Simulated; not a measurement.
# B6Br12, PBE: a self-consistent calculation at fixed positions

Program: an electronic-structure code (development build), plane waves with its own PAW datasets. The cell is a slab in vacuum. It was generated, and needn't be a real material.

## Input

Lengths are in Å, energies in eV and positions fractional. Keys for the starting density, mixing and convergence are left out.

```yaml
crystal:
  lattice:
    - [12.286244, 0.0, 0.0]
    - [0.052993, 3.660526, 0.0]
    - [0.0, 0.0, 21.154331]
  atoms:
    - { symbol: B, position: [0.229586, 0.099631, 0.019207] }
    - { symbol: B, position: [0.246679, 0.517523, 0.186123] }
    - { symbol: B, position: [0.238281, 0.089885, 0.330406] }
    - { symbol: B, position: [0.749142, 0.131688, 0.028577] }
    - { symbol: B, position: [0.745119, 0.59214, 0.167536] }
    - { symbol: B, position: [0.740746, 0.103398, 0.328728] }
    - { symbol: Br, position: [0.392435, 0.64134, 0.060204] }
    - { symbol: Br, position: [0.385802, 0.114434, 0.214605] }
    - { symbol: Br, position: [0.393301, 0.548053, 0.385517] }
    - { symbol: Br, position: [0.891013, 0.043226, 0.109293] }
    - { symbol: Br, position: [0.899211, 0.600836, 0.284624] }
    - { symbol: Br, position: [0.887107, 0.09078, 0.428083] }
    - { symbol: Br, position: [0.110819, 0.609273, 0.074773] }
    - { symbol: Br, position: [0.113921, 0.075408, 0.224646] }
    - { symbol: Br, position: [0.116326, 0.588786, 0.378626] }
    - { symbol: Br, position: [0.60895, 0.112621, 0.127357] }
    - { symbol: Br, position: [0.610577, 0.586086, 0.278467] }
    - { symbol: Br, position: [0.592161, 0.126075, 0.423796] }
kpoints:
  mp_grid: { grid: [2, 5, 1], shift: [0.0, 0.5, 0.0] }
magnetization:
  spin_polarized: false
scf:
  occupations: { method: fermi_dirac }
  lower_state_search: "off"
hamiltonian:
  pseudopotentials: { kind: paw }
  xc: pbe
basis:
  ecutwfc: 420
```

## Result

- Free energy: -34312.5933 eV per cell, -1906.2552 eV per atom (its zero depends on the PAW datasets)
- Energy extrapolated to zero smearing: -34312.3335 eV per cell
- Valence electrons: 102
- k-points at the start of the run: 6
- Spin: not polarised

Electrons near each atom are the smooth valence density's integral over a sphere (radii in Å: B 1.15, Br 1.40). The spheres may overlap, only waves up to 11 Å⁻¹ are summed, and the values aren't ionic charges.

| Atom | Electrons |
|---|---|
| B 1 | 1.88 |
| B 2 | 1.98 |
| B 3 | 1.90 |
| B 4 | 1.89 |
| B 5 | 1.90 |
| B 6 | 1.84 |
| Br 7 | 5.88 |
| Br 8 | 5.93 |
| Br 9 | 5.81 |
| Br 10 | 5.93 |
| Br 11 | 5.86 |
| Br 12 | 5.81 |
| Br 13 | 5.91 |
| Br 14 | 5.90 |
| Br 15 | 5.86 |
| Br 16 | 5.90 |
| Br 17 | 5.88 |
| Br 18 | 5.81 |

Long-wave Fourier components of the smooth valence density, as its integral over the cell times exp(-iG·r), in electrons:

| h k l | d, Å | Re | Im |
|---|---|---|---|
| 0 0 1 | 21.154 | 5.61 | -68.6 |
| 1 0 0 | 12.285 | -0.29 | -1.12 |
| 1 0 1 | 10.623 | 0.06 | -5.16 |
| 1 0 -1 | 10.623 | 1.00 | -5.28 |
| 0 0 2 | 10.577 | -6.39 | -0.38 |
| 1 0 2 | 8.015 | -1.61 | -0.20 |
| 1 0 -2 | 8.015 | 1.20 | 0.22 |
| 0 0 3 | 7.051 | 6.21 | -22.7 |
| 2 0 0 | 6.143 | -0.01 | -1.09 |
| 1 0 3 | 6.116 | 2.61 | -4.44 |
| 1 0 -3 | 6.116 | 0.40 | -4.61 |
| 2 0 1 | 5.899 | -6.92 | -0.59 |
| 2 0 -1 | 5.899 | -2.92 | 0.30 |
| 2 0 2 | 5.312 | 0.39 | 5.15 |

This state isn't known to be the ground state.
